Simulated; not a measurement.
# Bi, a composed functional: a self-consistent calculation at fixed positions

Program: an electronic-structure code (development build), plane waves with its own PAW datasets. The cell matches entry 4002410 of the Crystallography Open Database, at 0.995 times its volume per atom.

## Input

Lengths are in Å, energies in eV and positions fractional. Keys for the starting density, mixing and convergence are left out.

```yaml
crystal:
  lattice:
    - [6.615309, 0.0, 0.0]
    - [-3.239711, 5.765544, 0.0]
    - [0.002087, 0.001438, 6.643664]
  atoms:
    - { symbol: Bi, position: [0.3021, 0.13256, 0.7994] }
kpoints:
  mp_grid: { grid: [3, 3, 3], shift: [0.0, 0.0, 0.0] }
magnetization:
  spin_polarized: false
scf:
  occupations: { method: methfessel_paxton, width: 0.0444 }
  lower_state_search: "off"
hamiltonian:
  pseudopotentials: { kind: paw }
  xc: { exchange: { b88: 0.34, pbe: 0.66 }, correlation: vwn5 }
basis:
  ecutwfc: 420
```

## Result

- Free energy: -12508.2102 eV per cell, -12508.2102 eV per atom (its zero depends on the PAW datasets)
- Energy extrapolated to zero smearing: -12508.2086 eV per cell
- Valence electrons: 15
- k-points at the start of the run: 14
- Spin: not polarised

Electrons near each atom are the smooth valence density's integral over a sphere (radii in Å: Bi 1.40). The spheres may overlap, only waves up to 11 Å⁻¹ are summed, and the values aren't ionic charges.

| Atom | Electrons |
|---|---|
| Bi 1 | 12.62 |

Long-wave Fourier components of the smooth valence density, as its integral over the cell times exp(-iG·r), in electrons:

| h k l | d, Å | Re | Im |
|---|---|---|---|
| 0 0 1 | 6.644 | 3.90 | 12.2 |
| 1 0 0 | 5.767 | -3.91 | -11.5 |
| 0 1 0 | 5.766 | 8.19 | -9.00 |
| 1 -1 0 | 5.709 | 5.87 | -10.6 |
| 1 0 1 | 4.356 | 8.54 | -6.32 |
| 0 1 1 | 4.355 | 9.67 | 4.40 |
| 1 0 -1 | 4.354 | -10.6 | 0.18 |
| 0 1 -1 | 4.354 | -5.30 | -9.21 |
| 1 -1 1 | 4.330 | 10.4 | 2.05 |
| 1 -1 -1 | 4.330 | -7.25 | -7.71 |
| 1 1 0 | 3.341 | -8.01 | -3.49 |
| 0 0 2 | 3.322 | -7.09 | 5.07 |
| 2 -1 0 | 3.307 | -8.52 | -1.54 |
| 1 -2 0 | 3.307 | 8.42 | -1.99 |

This state isn't known to be the ground state.
